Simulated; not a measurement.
# ZnAs2K4, PBE: a self-consistent calculation at fixed positions

Program: an electronic-structure code (development build), plane waves with its own PAW datasets. The cell is a known structure type with other elements put in, then strained and with its atoms displaced. It was generated, and needn't be a real material.

## Input

Lengths are in Å, energies in eV and positions fractional. Keys for the starting density, mixing and convergence are left out.

```yaml
crystal:
  lattice:
    - [5.511883, 0.080307, -0.047112]
    - [-2.686393, 4.826481, 0.047562]
    - [-0.118733, -3.20184, 8.513216]
  atoms:
    - { symbol: Zn, position: [0.024753, 0.001779, 0.994236] }
    - { symbol: As, position: [0.106886, 0.175498, 0.276392] }
    - { symbol: As, position: [0.908778, 0.795394, 0.738841] }
    - { symbol: K, position: [0.401294, 0.828088, 0.180535] }
    - { symbol: K, position: [0.621408, 0.199819, 0.823756] }
    - { symbol: K, position: [0.22029, 0.424523, 0.614713] }
    - { symbol: K, position: [0.808726, 0.573904, 0.386751] }
kpoints:
  mp_grid: { grid: [4, 4, 2], shift: [0.0, 0.0, 0.0] }
magnetization:
  spin_polarized: false
scf:
  occupations: { method: cold, width: 0.2494 }
  lower_state_search: "off"
hamiltonian:
  pseudopotentials: { kind: paw }
  xc: pbe
basis:
  ecutwfc: 420
```

## Result

- Free energy: -19184.9864 eV per cell, -2740.7123 eV per atom (its zero depends on the PAW datasets)
- Energy extrapolated to zero smearing: -19184.9864 eV per cell
- Valence electrons: 78
- k-points at the start of the run: 20
- Spin: not polarised

Electrons near each atom are the smooth valence density's integral over a sphere (radii in Å: Zn 1.40, As 1.40, K 1.40). The spheres may overlap, only waves up to 11 Å⁻¹ are summed, and the values aren't ionic charges.

| Atom | Electrons |
|---|---|
| Zn 1 | 11.43 |
| As 2 | 14.08 |
| As 3 | 14.20 |
| K 4 | 7.88 |
| K 5 | 7.86 |
| K 6 | 7.89 |
| K 7 | 7.88 |

Long-wave Fourier components of the smooth valence density, as its integral over the cell times exp(-iG·r), in electrons:

| h k l | d, Å | Re | Im |
|---|---|---|---|
| 0 0 1 | 8.528 | 2.77 | 0.50 |
| 0 1 -1 | 4.770 | 28.8 | 3.37 |
| 1 0 0 | 4.761 | 24.2 | -2.21 |
| 1 -1 0 | 4.673 | 21.9 | -4.90 |
| 0 1 0 | 4.563 | 12.6 | 0.24 |
| 1 0 -1 | 4.554 | 14.1 | -1.15 |
| 1 -1 1 | 4.413 | 10.7 | -2.08 |
| 0 0 2 | 4.264 | -20.5 | 3.25 |
| 0 1 -2 | 3.853 | -11.6 | -2.52 |
| 1 0 1 | 3.849 | -12.3 | 0.88 |
| 1 -1 -1 | 3.843 | -9.23 | -1.16 |
| 0 1 1 | 3.544 | 10.1 | -1.84 |
| 1 0 -2 | 3.540 | 10.8 | -4.45 |
| 1 -1 2 | 3.442 | 10.3 | 2.91 |

This state isn't known to be the ground state.
